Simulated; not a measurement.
# Pb2S2, r2SCAN: a self-consistent calculation at fixed positions

Program: an electronic-structure code (development build), plane waves with its own PAW datasets. The cell matches entry 2106944 of the Crystallography Open Database, at 1.031 times its volume per atom.

## Input

Lengths are in Å, energies in eV and positions fractional. Keys for the starting density, mixing and convergence are left out.

```yaml
crystal:
  lattice:
    - [2.97094747, 2.93002811, 0.0]
    - [2.97094747, -2.93002811, 0.0]
    - [1.0912334, 0.0, -11.83053409]
  atoms:
    - { symbol: Pb, position: [0.7756, 0.7756, 0.36362] }
    - { symbol: Pb, position: [0.2244, 0.2244, 0.63638] }
    - { symbol: S, position: [0.2684, 0.2684, 0.4014] }
    - { symbol: S, position: [0.7316, 0.7316, 0.5986] }
kpoints:
  mp_grid: { grid: [4, 4, 2], shift: [0.5, 0.5, 0.5] }
magnetization:
  spin_polarized: false
scf:
  occupations: { method: fermi_dirac, width: 0.0171 }
  lower_state_search: "off"
hamiltonian:
  pseudopotentials: { kind: paw }
  xc: r2scan
basis:
  ecutwfc: 500
```

## Result

- Free energy: -25655.5715 eV per cell, -6413.8929 eV per atom (its zero depends on the PAW datasets)
- Energy extrapolated to zero smearing: -25655.5715 eV per cell
- Valence electrons: 40
- k-points at the start of the run: 10
- Spin: not polarised

Electrons near each atom are the smooth valence density's integral over a sphere (radii in Å: Pb 1.40, S 1.32). The spheres may overlap, only waves up to 11 Å⁻¹ are summed, and the values aren't ionic charges.

| Atom | Electrons |
|---|---|
| Pb 1 | 11.83 |
| Pb 2 | 11.83 |
| S 3 | 5.26 |
| S 4 | 5.26 |

Long-wave Fourier components of the smooth valence density, as its integral over the cell times exp(-iG·r), in electrons:

| h k l | d, Å | Re | Im |
|---|---|---|---|
| 0 0 1 | 11.831 | -26.8 | 0.00 |
| 0 0 2 | 5.915 | -0.07 | 0.00 |
| 0 1 0 | 4.164 | 2.17 | 0.00 |
| 1 0 0 | 4.164 | 2.17 | 0.00 |
| 0 1 1 | 4.010 | 8.37 | 0.00 |
| 1 0 1 | 4.010 | 8.37 | 0.00 |
| 0 0 3 | 3.943 | 18.1 | 0.00 |
| 0 1 -1 | 3.850 | -10.7 | 0.00 |
| 1 0 -1 | 3.850 | -10.7 | 0.00 |
| 0 1 2 | 3.513 | -11.1 | 0.00 |
| 1 0 2 | 3.513 | -11.1 | 0.00 |
| 0 1 -2 | 3.306 | 9.52 | 0.00 |
| 1 0 -2 | 3.306 | 9.52 | 0.00 |
| 0 1 3 | 2.960 | 4.65 | 0.00 |

This state isn't known to be the ground state.
